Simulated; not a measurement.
# SeHg2Cl6, a composed functional: a self-consistent calculation at fixed positions

Program: an electronic-structure code (development build), plane waves with its own PAW datasets. The cell is a known structure type with other elements put in, at an estimated volume. It was generated, and needn't be a real material.

## Input

Lengths are in Å, energies in eV and positions fractional. Keys for the starting density, mixing and convergence are left out.

```yaml
crystal:
  lattice:
    - [0.0, 4.897755, 4.897755]
    - [4.897755, 0.0, 4.897755]
    - [4.897755, 4.897755, 0.0]
  atoms:
    - { symbol: Se, position: [0.0, 0.0, 0.0] }
    - { symbol: Hg, position: [0.25, 0.25, 0.25] }
    - { symbol: Hg, position: [0.75, 0.75, 0.75] }
    - { symbol: Cl, position: [0.765, 0.235, 0.235] }
    - { symbol: Cl, position: [0.235, 0.765, 0.235] }
    - { symbol: Cl, position: [0.235, 0.765, 0.765] }
    - { symbol: Cl, position: [0.765, 0.235, 0.765] }
    - { symbol: Cl, position: [0.235, 0.235, 0.765] }
    - { symbol: Cl, position: [0.765, 0.765, 0.235] }
kpoints:
  mp_grid: { grid: [2, 2, 2], shift: [0, 0, 0] }
magnetization:
  spin_polarized: false
scf:
  occupations: { method: gaussian, width: 0.013 }
hamiltonian:
  pseudopotentials: { kind: paw }
  xc: { exchange: pbe, correlation: pbe, exx: { coeff: 0.123 } }
basis:
  ecutwfc: 420
```

## Result

The hybrid ran on the mesh above. Its free energy and density were then corrected to a 3×3×3 mesh, by adding the change that a PBE run showed between the two meshes.

- Free energy: -39576.9564 eV per cell, -4397.4396 eV per atom (its zero depends on the PAW datasets)
- Valence electrons: 98
- k-points at the start of the run: 3
- Spin: not polarised

Electrons near each atom are the smooth valence density's integral over a sphere (radii in Å: Se 1.40, Hg 1.40, Cl 1.28). The spheres may overlap, only waves up to 11 Å⁻¹ are summed, and the values aren't ionic charges.

| Atom | Electrons |
|---|---|
| Se 1 | 15.21 |
| Hg 2 | 18.27 |
| Hg 3 | 18.27 |
| Cl 4 | 6.19 |
| Cl 5 | 6.19 |
| Cl 6 | 6.19 |
| Cl 7 | 6.19 |
| Cl 8 | 6.19 |
| Cl 9 | 6.19 |

Long-wave Fourier components of the smooth valence density, as its integral over the cell times exp(-iG·r), in electrons:

| h k l | d, Å | Re | Im |
|---|---|---|---|
| 0 0 1 | 5.655 | 17.1 | 0.00 |
| 0 1 0 | 5.655 | 17.1 | 0.00 |
| 1 0 0 | 5.655 | 17.1 | 0.00 |
| 1 1 1 | 5.655 | 17.1 | 0.00 |
| 0 1 1 | 4.898 | -8.61 | 0.00 |
| 1 0 1 | 4.898 | -8.61 | 0.00 |
| 1 1 0 | 4.898 | -8.61 | 0.00 |
| 0 1 -1 | 3.463 | 31.1 | 0.00 |
| 1 0 -1 | 3.463 | 31.1 | 0.00 |
| 1 1 2 | 3.463 | 31.1 | 0.00 |
| 1 2 1 | 3.463 | 31.1 | 0.00 |
| 1 -1 0 | 3.463 | 31.1 | 0.00 |
| 2 1 1 | 3.463 | 31.1 | 0.00 |
| 0 1 2 | 2.954 | 9.89 | 0.00 |

This state isn't known to be the ground state.
